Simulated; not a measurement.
# Sn2Se8Cu4Ba2, PBE: a self-consistent calculation at fixed positions

Program: an electronic-structure code (development build), plane waves with its own PAW datasets. The cell is a slab in vacuum. It was generated, and needn't be a real material.

## Input

Lengths are in Å, energies in eV and positions fractional. Keys for the starting density, mixing and convergence are left out.

```yaml
crystal:
  lattice:
    - [12.621934, 0.0, 0.0]
    - [1.235294, -6.524453, 0.0]
    - [0.0, 0.0, 17.039869]
  atoms:
    - { symbol: Sn, position: [0.591079, 0.482273, 0.198689] }
    - { symbol: Sn, position: [0.153248, 0.288014, 0.14156] }
    - { symbol: Se, position: [0.689315, 0.156305, 0.113882] }
    - { symbol: Se, position: [0.221392, 0.041951, 0.020247] }
    - { symbol: Se, position: [0.727081, 0.714692, 0.006618] }
    - { symbol: Se, position: [0.159358, 0.686246, 0.118628] }
    - { symbol: Se, position: [0.729987, 0.671551, 0.260365] }
    - { symbol: Se, position: [0.949383, 0.283079, 0.169198] }
    - { symbol: Se, position: [0.444508, 0.80035, 0.163162] }
    - { symbol: Se, position: [0.230976, 0.163945, 0.281048] }
    - { symbol: Cu, position: [0.848543, 0.301276, 0.044084] }
    - { symbol: Cu, position: [0.900148, 0.448318, 0.289011] }
    - { symbol: Cu, position: [0.430833, 0.045905, 0.279675] }
    - { symbol: Cu, position: [0.337161, 0.708148, 0.062031] }
    - { symbol: Ba, position: [0.888744, 0.817161, 0.142772] }
    - { symbol: Ba, position: [0.274315, 0.683684, 0.290029] }
kpoints:
  mp_grid: { grid: [2, 3, 1], shift: [0.0, 0.0, 0.0] }
magnetization:
  spin_polarized: false
scf:
  occupations: { method: fermi_dirac }
  lower_state_search: "off"
hamiltonian:
  pseudopotentials: { kind: paw }
  xc: pbe
basis:
  ecutwfc: 420
```

## Result

- Free energy: -94202.8769 eV per cell, -5887.6798 eV per atom (its zero depends on the PAW datasets)
- Energy extrapolated to zero smearing: -94202.7414 eV per cell
- Valence electrons: 252
- k-points at the start of the run: 4
- Spin: not polarised

Electrons near each atom are the smooth valence density's integral over a sphere (radii in Å: Sn 1.40, Se 1.40, Cu 1.40, Ba 1.40). The spheres may overlap, only waves up to 11 Å⁻¹ are summed, and the values aren't ionic charges.

| Atom | Electrons |
|---|---|
| Sn 1 | 12.15 |
| Sn 2 | 12.19 |
| Se 3 | 14.84 |
| Se 4 | 14.85 |
| Se 5 | 14.68 |
| Se 6 | 14.96 |
| Se 7 | 15.02 |
| Se 8 | 15.08 |
| Se 9 | 15.05 |
| Se 10 | 15.01 |
| Cu 11 | 18.09 |
| Cu 12 | 18.30 |
| Cu 13 | 18.14 |
| Cu 14 | 18.33 |
| Ba 15 | 7.37 |
| Ba 16 | 7.33 |

Long-wave Fourier components of the smooth valence density, as its integral over the cell times exp(-iG·r), in electrons:

| h k l | d, Å | Re | Im |
|---|---|---|---|
| 0 0 1 | 17.040 | 111 | -171 |
| 1 0 0 | 12.402 | 4.44 | -3.24 |
| 1 0 1 | 10.027 | 3.01 | 3.80 |
| 1 0 -1 | 10.027 | 13.5 | 1.87 |
| 0 0 2 | 8.520 | -37.8 | -85.5 |
| 1 0 2 | 7.022 | 9.74 | -5.14 |
| 1 0 -2 | 7.022 | 11.4 | 9.43 |
| 0 1 0 | 6.524 | -9.22 | 1.88 |
| 1 1 0 | 6.275 | -15.8 | -79.0 |
| 2 0 0 | 6.201 | -51.6 | 28.2 |
| 0 1 1 | 6.093 | -5.07 | 21.7 |
| 0 1 -1 | 6.093 | 6.84 | -2.03 |
| 1 1 1 | 5.888 | -25.1 | -6.26 |
| 1 1 -1 | 5.888 | 77.2 | -50.5 |

This state isn't known to be the ground state.
